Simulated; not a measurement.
# Cs4Ge6, r2SCAN: a self-consistent calculation at fixed positions

Program: an electronic-structure code (development build), plane waves with its own PAW datasets. The cell is a known structure type with other elements put in, at an estimated volume. It was generated, and needn't be a real material.

## Input

Lengths are in Å, energies in eV and positions fractional. Keys for the starting density, mixing and convergence are left out.

```yaml
crystal:
  lattice:
    - [-4.979977, 0.0, 4.654039]
    - [4.979977, 0.0, 4.654039]
    - [0.0, 7.556486, 4.654039]
  atoms:
    - { symbol: Cs, position: [0.718, 0.282, 0.0] }
    - { symbol: Cs, position: [0.282, 0.718, 0.0] }
    - { symbol: Cs, position: [0.75, 0.25, 0.5] }
    - { symbol: Cs, position: [0.25, 0.75, 0.5] }
    - { symbol: Ge, position: [0.1333, 0.1333, 0.147] }
    - { symbol: Ge, position: [0.2803, 0.2803, 0.853] }
    - { symbol: Ge, position: [0.8667, 0.8667, 0.853] }
    - { symbol: Ge, position: [0.7197, 0.7197, 0.147] }
    - { symbol: Ge, position: [0.8519, 0.8519, 0.2962] }
    - { symbol: Ge, position: [0.1481, 0.1481, 0.7038] }
kpoints:
  mp_grid: { grid: [3, 3, 3], shift: [0.0, 0.0, 0.0] }
magnetization:
  spin_polarized: false
scf:
  occupations: { method: cold, width: 0.1873 }
  lower_state_search: "off"
hamiltonian:
  pseudopotentials: { kind: paw }
  xc: r2scan
basis:
  ecutwfc: 500
```

## Result

- Free energy: -48559.3734 eV per cell, -4855.9373 eV per atom (its zero depends on the PAW datasets)
- Energy extrapolated to zero smearing: -48559.3614 eV per cell
- Valence electrons: 120
- k-points at the start of the run: 8
- Spin: not polarised

Electrons near each atom are the smooth valence density's integral over a sphere (radii in Å: Cs 1.40, Ge 1.40). The spheres may overlap, only waves up to 11 Å⁻¹ are summed, and the values aren't ionic charges.

| Atom | Electrons |
|---|---|
| Cs 1 | 6.75 |
| Cs 2 | 6.75 |
| Cs 3 | 6.70 |
| Cs 4 | 6.70 |
| Ge 5 | 13.22 |
| Ge 6 | 13.22 |
| Ge 7 | 13.22 |
| Ge 8 | 13.22 |
| Ge 9 | 13.19 |
| Ge 10 | 13.19 |

Long-wave Fourier components of the smooth valence density, as its integral over the cell times exp(-iG·r), in electrons:

| h k l | d, Å | Re | Im |
|---|---|---|---|
| 0 0 1 | 7.556 | 24.1 | 0.00 |
| 0 1 0 | 6.202 | 24.6 | 0.00 |
| 0 1 1 | 6.202 | 24.6 | 0.00 |
| 1 0 0 | 6.202 | 24.6 | 0.00 |
| 1 0 1 | 6.202 | 24.6 | 0.00 |
| 1 -1 0 | 4.980 | 50.5 | 0.00 |
| 1 1 1 | 4.654 | -16.7 | 0.00 |
| 1 -1 1 | 4.158 | 21.4 | 0.00 |
| 1 -1 -1 | 4.158 | 21.4 | 0.00 |
| 0 1 2 | 4.048 | -20.6 | 0.00 |
| 0 1 -1 | 4.048 | -20.6 | 0.00 |
| 1 0 2 | 4.048 | -20.6 | 0.00 |
| 1 0 -1 | 4.048 | -20.6 | 0.00 |
| 1 1 0 | 3.963 | -10.8 | 0.00 |

This state isn't known to be the ground state.
